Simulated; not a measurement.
# S4Rh2Cu, LDA +U: a self-consistent calculation at fixed positions

Program: an electronic-structure code (development build), plane waves with its own PAW datasets. The cell is a known structure type with other elements put in, at an estimated volume. It was generated, and needn't be a real material.

## Input

Lengths are in Å, energies in eV and positions fractional. Keys for the starting density, mixing and convergence are left out.

```yaml
crystal:
  lattice:
    - [0.0, 3.51568954, 0.0]
    - [5.93382763, -1.75784427, 0.0]
    - [2.87496283, 0.0, -5.32601238]
  atoms:
    - { symbol: S, position: [0.118, 0.236, 0.545] }
    - { symbol: S, position: [0.882, 0.764, 0.455] }
    - { symbol: S, position: [0.634, 0.268, 0.019] }
    - { symbol: S, position: [0.366, 0.732, 0.981] }
    - { symbol: Rh, position: [0.734, 0.468, 0.288] }
    - { symbol: Rh, position: [0.266, 0.532, 0.712] }
    - { symbol: Cu, position: [0.0, 0.0, 0.0] }
kpoints:
  mp_grid: { grid: [5, 4, 4], shift: [0.5, 0.0, 0.5] }
magnetization:
  spin_polarized: true
  magnetic_field: -15.93
scf:
  occupations: { method: fermi_dirac, width: 0.0127 }
hamiltonian:
  pseudopotentials: { kind: paw }
  xc: lda
  hubbard:
    projectors: all-electron-ortho-atomic
    sites:
      - { species: Cu, l: d, u_eff: 5.49 }
      - { species: Rh, l: d, u_eff: 3.54 }
basis:
  ecutwfc: 420
```

## Result

- Free energy: -22588.7588 eV per cell, -3226.9655 eV per atom (its zero depends on the PAW datasets)
- Energy extrapolated to zero smearing: -22588.7579 eV per cell
- Valence electrons: 77
- k-points at the start of the run: 40
- Spin: collinear, with every site's spin moment under 0.01 μB

Electrons near each atom are the smooth valence density's integral over a sphere (radii in Å: S 1.32, Rh 1.40, Cu 1.40). The spheres may overlap, only waves up to 11 Å⁻¹ are summed, and the values aren't ionic charges.

| Atom | Electrons |
|---|---|
| S 1 | 5.43 |
| S 2 | 5.43 |
| S 3 | 5.35 |
| S 4 | 5.35 |
| Rh 5 | 16.55 |
| Rh 6 | 16.55 |
| Cu 7 | 18.82 |

Long-wave Fourier components of the smooth valence density, as its integral over the cell times exp(-iG·r), in electrons:

| h k l | d, Å | Re | Im |
|---|---|---|---|
| 0 0 1 | 5.326 | 10.7 | 0.00 |
| 0 1 0 | 5.222 | -11.2 | 0.00 |
| 0 1 1 | 5.146 | 17.9 | 0.00 |
| 1 0 0 | 3.332 | 13.3 | 0.00 |
| 1 -1 0 | 3.332 | 13.3 | 0.00 |
| 0 1 -1 | 3.070 | 22.2 | 0.00 |
| 1 0 1 | 3.039 | 30.4 | 0.00 |
| 1 -1 -1 | 3.039 | 30.4 | 0.00 |
| 0 1 2 | 3.024 | 31.2 | 0.00 |
| 0 2 1 | 2.966 | 18.2 | 0.00 |
| 0 0 2 | 2.663 | 4.10 | 0.00 |
| 1 0 -1 | 2.650 | -10.8 | 0.00 |
| 1 -1 1 | 2.650 | -10.8 | 0.00 |
| 0 2 0 | 2.611 | 23.4 | 0.00 |

This state isn't known to be the ground state.
